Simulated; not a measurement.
# H2BaIr2, r2SCAN +U: a self-consistent calculation at fixed positions

Program: an electronic-structure code (development build), plane waves with its own PAW datasets. The cell is a known structure type with other elements put in, at an estimated volume. It was generated, and needn't be a real material.

## Input

Lengths are in Å, energies in eV and positions fractional. Keys for the starting density, mixing and convergence are left out.

```yaml
crystal:
  lattice:
    - [0.0, 3.801586, 0.0]
    - [3.801586, 0.0, 0.0]
    - [1.900793, 1.900793, -6.110289]
  atoms:
    - { symbol: H, position: [0.36237, 0.36237, 0.27526] }
    - { symbol: H, position: [0.63763, 0.63763, 0.72474] }
    - { symbol: Ba, position: [0.0, 0.0, 0.0] }
    - { symbol: Ir, position: [0.75, 0.25, 0.5] }
    - { symbol: Ir, position: [0.25, 0.75, 0.5] }
kpoints:
  mp_grid: { grid: [5, 5, 3], shift: [0.0, 0.0, 0.5] }
magnetization:
  spin_polarized: false
scf:
  occupations: { method: fermi_dirac }
  lower_state_search: "off"
hamiltonian:
  pseudopotentials: { kind: paw }
  xc: r2scan
  hubbard:
    projectors: all-electron-ortho-atomic
    sites: [{ species: Ir, l: d, u_eff: 1.2 }]
basis:
  ecutwfc: 500
```

## Result

- Free energy: -29890.0888 eV per cell, -5978.0178 eV per atom (its zero depends on the PAW datasets)
- Energy extrapolated to zero smearing: -29890.0309 eV per cell
- Valence electrons: 46
- k-points at the start of the run: 24
- Spin: not polarised

Electrons near each atom are the smooth valence density's integral over a sphere (radii in Å: H 0.66, Ba 1.40, Ir 1.40). The spheres may overlap, only waves up to 11 Å⁻¹ are summed, and the values aren't ionic charges.

| Atom | Electrons |
|---|---|
| H 1 | 0.51 |
| H 2 | 0.51 |
| Ba 3 | 7.36 |
| Ir 4 | 15.83 |
| Ir 5 | 15.83 |

Eigenvalues of the Hubbard occupation matrices (for one spin):

- Ir 4 5d: 0.77 0.79 0.82 0.82 0.89
- Ir 5 5d: 0.77 0.79 0.82 0.82 0.89

Long-wave Fourier components of the smooth valence density, as its integral over the cell times exp(-iG·r), in electrons:

| h k l | d, Å | Re | Im |
|---|---|---|---|
| 0 0 1 | 6.110 | -22.8 | 0.00 |
| 0 1 0 | 3.630 | 3.67 | 0.00 |
| 0 1 1 | 3.630 | 3.67 | 0.00 |
| 1 0 0 | 3.630 | 3.67 | 0.00 |
| 1 0 1 | 3.630 | 3.67 | 0.00 |
| 0 0 2 | 3.055 | 22.1 | 0.00 |
| 0 1 2 | 2.779 | 3.86 | 0.00 |
| 0 1 -1 | 2.779 | 3.86 | 0.00 |
| 1 0 2 | 2.779 | 3.86 | 0.00 |
| 1 0 -1 | 2.779 | 3.86 | 0.00 |
| 1 1 1 | 2.688 | -13.8 | 0.00 |
| 1 -1 0 | 2.688 | -13.8 | 0.00 |
| 1 1 0 | 2.461 | 17.9 | 0.00 |
| 1 1 2 | 2.461 | 17.9 | 0.00 |

This state isn't known to be the ground state.
